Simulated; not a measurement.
# Cs2Cl4Ag2, PBE: a self-consistent calculation at fixed positions

Program: an electronic-structure code (development build), plane waves with its own PAW datasets. The cell is strained, with displaced atoms. It was generated, and needn't be a real material.

## Input

Lengths are in Å, energies in eV and positions fractional. Keys for the starting density, mixing and convergence are left out.

```yaml
crystal:
  lattice:
    - [4.302892, -0.014633, -0.023019]
    - [2.183564, -9.630376, -0.041888]
    - [0.029921, -0.01799, -5.646468]
  atoms:
    - { symbol: Cs, position: [0.53586, 0.843835, 0.733439] }
    - { symbol: Cs, position: [0.405527, 0.162229, 0.25157] }
    - { symbol: Cl, position: [0.235149, 0.549006, 0.799873] }
    - { symbol: Cl, position: [0.746888, 0.439833, 0.241322] }
    - { symbol: Ag, position: [0.812802, 0.401807, 0.746535] }
    - { symbol: Ag, position: [0.175, 0.600713, 0.257451] }
    - { symbol: Cl, position: [0.900596, 0.145507, 0.712796] }
    - { symbol: Cl, position: [0.065475, 0.853189, 0.248523] }
kpoints:
  mp_grid: { grid: [4, 2, 3], shift: [0.5, 0.0, 0.5] }
magnetization:
  spin_polarized: false
scf:
  occupations: { method: methfessel_paxton, width: 0.0766 }
  lower_state_search: "off"
hamiltonian:
  pseudopotentials: { kind: paw }
  xc: pbe
basis:
  ecutwfc: 420
```

## Result

- Free energy: -30850.1580 eV per cell, -3856.2697 eV per atom (its zero depends on the PAW datasets)
- Energy extrapolated to zero smearing: -30850.1580 eV per cell
- Valence electrons: 84
- k-points at the start of the run: 12
- Spin: not polarised

Electrons near each atom are the smooth valence density's integral over a sphere (radii in Å: Cs 1.40, Cl 1.28, Ag 1.40). The spheres may overlap, only waves up to 11 Å⁻¹ are summed, and the values aren't ionic charges.

| Atom | Electrons |
|---|---|
| Cs 1 | 6.69 |
| Cs 2 | 6.70 |
| Cl 3 | 6.24 |
| Cl 4 | 6.22 |
| Ag 5 | 17.96 |
| Ag 6 | 17.97 |
| Cl 7 | 6.24 |
| Cl 8 | 6.24 |

Long-wave Fourier components of the smooth valence density, as its integral over the cell times exp(-iG·r), in electrons:

| h k l | d, Å | Re | Im |
|---|---|---|---|
| 0 1 0 | 9.623 | -25.3 | -0.34 |
| 0 0 1 | 5.646 | -1.07 | -0.46 |
| 0 1 1 | 4.883 | 12.2 | 0.85 |
| 0 1 -1 | 4.856 | -16.4 | 0.71 |
| 0 2 0 | 4.811 | 10.9 | 0.58 |
| 1 1 0 | 4.205 | 9.97 | 0.12 |
| 1 0 0 | 4.193 | 12.9 | -0.20 |
| 0 2 1 | 3.674 | -19.2 | 1.47 |
| 0 2 -1 | 3.651 | 21.9 | -0.66 |
| 1 2 0 | 3.584 | -23.5 | -0.85 |
| 1 -1 0 | 3.562 | -27.9 | -1.35 |
| 1 1 1 | 3.392 | 26.1 | 2.24 |
| 1 0 1 | 3.381 | -24.3 | -2.92 |
| 1 1 -1 | 3.354 | -26.7 | 0.22 |

This state isn't known to be the ground state.
